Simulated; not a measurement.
# Si2Ni2O6, PBEsol: a self-consistent calculation at fixed positions

Program: an electronic-structure code (development build), plane waves with its own PAW datasets. The cell is a known structure type with other elements put in, at an estimated volume. It was generated, and needn't be a real material.

## Input

Lengths are in Å, energies in eV and positions fractional. Keys for the starting density, mixing and convergence are left out.

```yaml
crystal:
  lattice:
    - [2.282167, 3.952826, 0.0]
    - [-2.282167, 3.952826, 0.0]
    - [0.0, -2.635217, 4.362876]
  atoms:
    - { symbol: Si, position: [0.15768, 0.15768, 0.47304] }
    - { symbol: Si, position: [0.84232, 0.84232, 0.52696] }
    - { symbol: Ni, position: [0.3597, 0.3597, 0.0791] }
    - { symbol: Ni, position: [0.6403, 0.6403, 0.9209] }
    - { symbol: O, position: [0.56217, 0.95547, 0.72231] }
    - { symbol: O, position: [0.20467, 0.56217, 0.72231] }
    - { symbol: O, position: [0.95547, 0.20467, 0.72231] }
    - { symbol: O, position: [0.43783, 0.04453, 0.27769] }
    - { symbol: O, position: [0.79533, 0.43783, 0.27769] }
    - { symbol: O, position: [0.04453, 0.79533, 0.27769] }
kpoints:
  mp_grid: { grid: [5, 5, 4], shift: [0.5, 0.5, 0.0] }
magnetization:
  spin_polarized: false
scf:
  occupations: { method: fermi_dirac }
  lower_state_search: "off"
hamiltonian:
  pseudopotentials: { kind: paw }
  xc: pbesol
basis:
  ecutwfc: 420
```

## Result

- Free energy: -16219.5906 eV per cell, -1621.9591 eV per atom (its zero depends on the PAW datasets)
- Energy extrapolated to zero smearing: -16219.4335 eV per cell
- Valence electrons: 80
- k-points at the start of the run: 51
- Spin: not polarised

Electrons near each atom are the smooth valence density's integral over a sphere (radii in Å: Si 1.40, Ni 1.38, O 0.95). The spheres may overlap, only waves up to 11 Å⁻¹ are summed, and the values aren't ionic charges.

| Atom | Electrons |
|---|---|
| Si 1 | 7.46 |
| Si 2 | 7.46 |
| Ni 3 | 18.27 |
| Ni 4 | 18.27 |
| O 5 | 5.95 |
| O 6 | 5.95 |
| O 7 | 5.95 |
| O 8 | 5.95 |
| O 9 | 5.95 |
| O 10 | 5.95 |

Long-wave Fourier components of the smooth valence density, as its integral over the cell times exp(-iG·r), in electrons:

| h k l | d, Å | Re | Im |
|---|---|---|---|
| 0 0 1 | 4.363 | 17.7 | 0.00 |
| 0 1 0 | 3.784 | -13.9 | 0.00 |
| 1 1 -1 | 3.784 | -13.9 | 0.00 |
| 1 0 0 | 3.784 | -13.9 | 0.00 |
| 0 1 -1 | 3.384 | -9.81 | 0.00 |
| 1 1 0 | 3.384 | -9.81 | 0.00 |
| 1 0 -1 | 3.384 | -9.81 | 0.00 |
| 0 1 1 | 2.521 | -21.7 | 0.00 |
| 1 1 -2 | 2.521 | -21.7 | 0.00 |
| 1 0 1 | 2.521 | -21.7 | 0.00 |
| 1 2 -1 | 2.282 | 13.8 | 0.00 |
| 1 -1 0 | 2.282 | 13.8 | 0.00 |
| 2 1 -1 | 2.282 | 13.8 | 0.00 |
| 1 1 1 | 2.183 | 5.53 | 0.00 |

This state isn't known to be the ground state.
